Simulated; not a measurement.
# SnMnF6, PBE +U: a self-consistent calculation at fixed positions

Program: an electronic-structure code (development build), plane waves with its own PAW datasets. The cell is strained, with displaced atoms. It was generated, and needn't be a real material.

## Input

Lengths are in Å, energies in eV and positions fractional. Keys for the starting density, mixing and convergence are left out.

```yaml
crystal:
  lattice:
    - [2.526702, 4.758051, 0.104828]
    - [-2.672153, 4.842027, 0.037476]
    - [0.107146, -3.128466, 4.653301]
  atoms:
    - { symbol: Sn, position: [0.992344, 0.0131, 0.996942] }
    - { symbol: Mn, position: [0.510631, 0.490266, 0.499698], spin: 4.5 }
    - { symbol: F, position: [0.421034, 0.814957, 0.253836] }
    - { symbol: F, position: [0.023364, 0.417859, 0.246672] }
    - { symbol: F, position: [0.80867, 0.01566, 0.241765] }
    - { symbol: F, position: [0.57785, 0.195543, 0.752475] }
    - { symbol: F, position: [0.981827, 0.587964, 0.758234] }
    - { symbol: F, position: [0.19793, 0.971512, 0.740411] }
kpoints:
  mp_grid: { grid: [4, 4, 4], shift: [0.5, 0.0, 0.5] }
magnetization:
  spin_polarized: true
scf:
  occupations: { method: cold, width: 0.0584 }
hamiltonian:
  pseudopotentials: { kind: paw }
  xc: pbe
  hubbard:
    projectors: all-electron-ortho-atomic
    sites: [{ species: Mn, l: d, u_eff: 4.84 }]
    double_counting: amf
basis:
  ecutwfc: 420
```

## Result

- Free energy: -14776.9806 eV per cell, -1847.1226 eV per atom (its zero depends on the PAW datasets)
- Energy extrapolated to zero smearing: -14776.9806 eV per cell
- Valence electrons: 71
- k-points at the start of the run: 32
- Spin: collinear
- Total spin moment of the cell: about 1.0 μB

Electrons near each atom are the smooth valence density's integral over a sphere (radii in Å: Sn 1.40, Mn 1.40, F 0.96). The spheres may overlap, only waves up to 11 Å⁻¹ are summed, and the values aren't ionic charges. The spin moments are the program's own, from other spheres that don't overlap.

| Atom | Electrons | Spin moment, μB |
|---|---|---|
| Sn 1 | 12.54 | 0.00 |
| Mn 2 | 13.34 | 0.89 |
| F 3 | 6.66 | 0.00 |
| F 4 | 6.68 | 0.00 |
| F 5 | 6.69 | 0.00 |
| F 6 | 6.69 | 0.00 |
| F 7 | 6.67 | 0.00 |
| F 8 | 6.68 | 0.00 |

Eigenvalues of the Hubbard occupation matrices (spin up; spin down):

- Mn 2 3d: 0.02 0.03 1.00 1.00 1.00; 0.01 0.03 0.04 1.00 1.00

Long-wave Fourier components of the smooth valence density, as its integral over the cell times exp(-iG·r), in electrons:

| h k l | d, Å | Re | Im |
|---|---|---|---|
| 0 0 1 | 4.698 | -1.41 | 0.16 |
| 1 1 -1 | 4.499 | 4.13 | -0.24 |
| 0 1 0 | 4.388 | 4.42 | -0.98 |
| 1 0 0 | 4.341 | 3.87 | 0.93 |
| 1 1 0 | 4.023 | 17.1 | 0.05 |
| 0 1 -1 | 3.885 | 16.9 | -0.15 |
| 1 0 -1 | 3.736 | 16.9 | 0.48 |
| 1 0 1 | 2.828 | 21.4 | 0.34 |
| 1 1 -2 | 2.799 | 21.2 | -0.24 |
| 0 1 1 | 2.793 | 19.9 | -0.33 |
| 1 2 -1 | 2.763 | 3.06 | -0.33 |
| 2 1 -1 | 2.685 | 3.33 | -0.34 |
| 1 -1 0 | 2.598 | 2.88 | -0.69 |
| 1 1 1 | 2.463 | -7.60 | 1.26 |

This state isn't known to be the ground state.
